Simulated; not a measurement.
# Eu2Ge4F8, a composed functional: a self-consistent calculation at fixed positions

Program: an electronic-structure code (development build), plane waves with its own PAW datasets. The cell is a known structure type with other elements put in, then strained and with its atoms displaced. It was generated, and needn't be a real material.

## Input

Lengths are in Å, energies in eV and positions fractional. Keys for the starting density, mixing and convergence are left out.

```yaml
crystal:
  lattice:
    - [2.877506, 4.902817, -0.016687]
    - [2.708735, -4.799228, -0.006936]
    - [0.038682, 0.0098, -9.168695]
  atoms:
    - { symbol: Eu, position: [0.956132, 0.937523, 0.748277] }
    - { symbol: Eu, position: [0.008238, 0.032484, 0.239984] }
    - { symbol: Ge, position: [0.734013, 0.265801, 0.500041] }
    - { symbol: Ge, position: [0.21786, 0.711227, 0.509175] }
    - { symbol: Ge, position: [0.256539, 0.712202, 0.007375] }
    - { symbol: Ge, position: [0.707075, 0.253323, 0.992536] }
    - { symbol: F, position: [0.257854, 0.200083, 0.992707] }
    - { symbol: F, position: [0.715451, 0.799307, 0.970872] }
    - { symbol: F, position: [0.18441, 0.237785, 0.525201] }
    - { symbol: F, position: [0.831601, 0.708412, 0.522281] }
    - { symbol: F, position: [0.542604, 0.049653, 0.662359] }
    - { symbol: F, position: [0.004444, 0.527731, 0.790184] }
    - { symbol: F, position: [0.521572, 0.061409, 0.317377] }
    - { symbol: F, position: [0.025623, 0.511981, 0.184372] }
kpoints:
  mp_grid: { grid: [4, 4, 2], shift: [0.5, 0.0, 0.0] }
magnetization:
  spin_polarized: false
scf:
  occupations: { method: fermi_dirac }
  lower_state_search: "off"
hamiltonian:
  pseudopotentials: { kind: paw }
  xc:
    exchange: { pbe: { weight: 1.0, kappa: 0.462, mu: 0.2596 } }
    correlation: { pbe: { weight: 1.0, beta: 0.04 } }
basis:
  ecutwfc: 420
```

## Result

- Free energy: -41340.7134 eV per cell, -2952.9081 eV per atom (its zero depends on the PAW datasets)
- Energy extrapolated to zero smearing: -41339.8800 eV per cell
- Valence electrons: 146
- k-points at the start of the run: 16
- Spin: not polarised

Electrons near each atom are the smooth valence density's integral over a sphere (radii in Å: Eu 1.40, Ge 1.40, F 0.96). The spheres may overlap, only waves up to 11 Å⁻¹ are summed, and the values aren't ionic charges.

| Atom | Electrons |
|---|---|
| Eu 1 | 14.70 |
| Eu 2 | 14.62 |
| Ge 3 | 13.01 |
| Ge 4 | 12.59 |
| Ge 5 | 12.62 |
| Ge 6 | 12.49 |
| F 7 | 6.63 |
| F 8 | 6.65 |
| F 9 | 6.64 |
| F 10 | 6.70 |
| F 11 | 6.70 |
| F 12 | 6.65 |
| F 13 | 6.65 |
| F 14 | 6.68 |

Long-wave Fourier components of the smooth valence density, as its integral over the cell times exp(-iG·r), in electrons:

| h k l | d, Å | Re | Im |
|---|---|---|---|
| 0 0 1 | 9.168 | -1.03 | 4.37 |
| 1 0 0 | 4.916 | 27.7 | 3.45 |
| 1 -1 0 | 4.849 | -23.1 | -5.16 |
| 0 1 0 | 4.765 | 19.8 | -1.30 |
| 0 0 2 | 4.584 | 28.3 | -6.46 |
| 1 0 1 | 4.347 | -7.98 | -0.96 |
| 1 0 -1 | 4.317 | 4.91 | -3.29 |
| 1 -1 1 | 4.289 | 7.47 | 7.87 |
| 1 -1 -1 | 4.283 | 0.25 | 3.39 |
| 0 1 1 | 4.239 | -11.5 | 1.30 |
| 0 1 -1 | 4.218 | 5.72 | 3.22 |
| 1 0 2 | 3.367 | -26.5 | -8.35 |
| 1 0 -2 | 3.339 | -17.2 | 1.03 |
| 1 -1 2 | 3.334 | -24.7 | -0.54 |

This state isn't known to be the ground state.
